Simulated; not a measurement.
# Se2F2TbCe, PBE: a self-consistent calculation at fixed positions

Program: an electronic-structure code (development build), plane waves with its own PAW datasets. The cell is a crystal's, with a point defect. It was generated, and needn't be a real material.

## Input

Lengths are in Å, energies in eV and positions fractional. Keys for the starting density, mixing and convergence are left out.

```yaml
crystal:
  lattice:
    - [3.985073, 0.004038, -0.016494]
    - [0.004038, 4.062469, 0.015631]
    - [-0.029604, 0.028055, 7.29242]
  atoms:
    - { symbol: Se, position: [0.257321, 0.254412, 0.668363] }
    - { symbol: Se, position: [0.721109, 0.776135, 0.374629] }
    - { symbol: F, position: [0.739598, 0.273886, 0.995963] }
    - { symbol: F, position: [0.250843, 0.793087, 0.033734] }
    - { symbol: Tb, position: [0.245758, 0.235457, 0.230736] }
    - { symbol: Ce, position: [0.724594, 0.726205, 0.750046] }
kpoints:
  mp_grid: { grid: [5, 5, 3], shift: [0.0, 0.0, 0.0] }
magnetization:
  spin_polarized: false
scf:
  occupations: { method: fermi_dirac }
  lower_state_search: "off"
hamiltonian:
  pseudopotentials: { kind: paw }
  xc: pbe
basis:
  ecutwfc: 420
```

## Result

- Free energy: -29079.4875 eV per cell, -4846.5812 eV per atom (its zero depends on the PAW datasets)
- Energy extrapolated to zero smearing: -29078.9587 eV per cell
- Valence electrons: 77
- k-points at the start of the run: 38
- Spin: not polarised

Electrons near each atom are the smooth valence density's integral over a sphere (radii in Å: Se 1.40, F 0.96, Tb 1.40, Ce 1.40). The spheres may overlap, only waves up to 11 Å⁻¹ are summed, and the values aren't ionic charges.

| Atom | Electrons |
|---|---|
| Se 1 | 15.19 |
| Se 2 | 15.16 |
| F 3 | 6.68 |
| F 4 | 6.69 |
| Tb 5 | 16.73 |
| Ce 6 | 9.30 |

Long-wave Fourier components of the smooth valence density, as its integral over the cell times exp(-iG·r), in electrons:

| h k l | d, Å | Re | Im |
|---|---|---|---|
| 0 0 1 | 7.292 | -2.45 | -5.90 |
| 0 1 0 | 4.062 | 2.75 | -7.54 |
| 1 0 0 | 3.985 | -4.04 | -7.49 |
| 0 0 2 | 3.646 | -13.8 | -3.57 |
| 0 1 1 | 3.561 | 1.30 | -8.50 |
| 0 1 -1 | 3.537 | -2.16 | -0.23 |
| 1 0 -1 | 3.509 | 2.49 | -3.72 |
| 1 0 1 | 3.485 | 0.42 | -4.12 |
| 1 1 0 | 2.848 | -25.7 | -3.89 |
| 1 -1 0 | 2.842 | 25.4 | 0.16 |
| 0 1 2 | 2.724 | -18.7 | 12.4 |
| 0 1 -2 | 2.703 | 19.1 | 10.2 |
| 1 0 -2 | 2.701 | 23.8 | 13.9 |
| 1 0 2 | 2.679 | -23.1 | 10.8 |

This state isn't known to be the ground state.
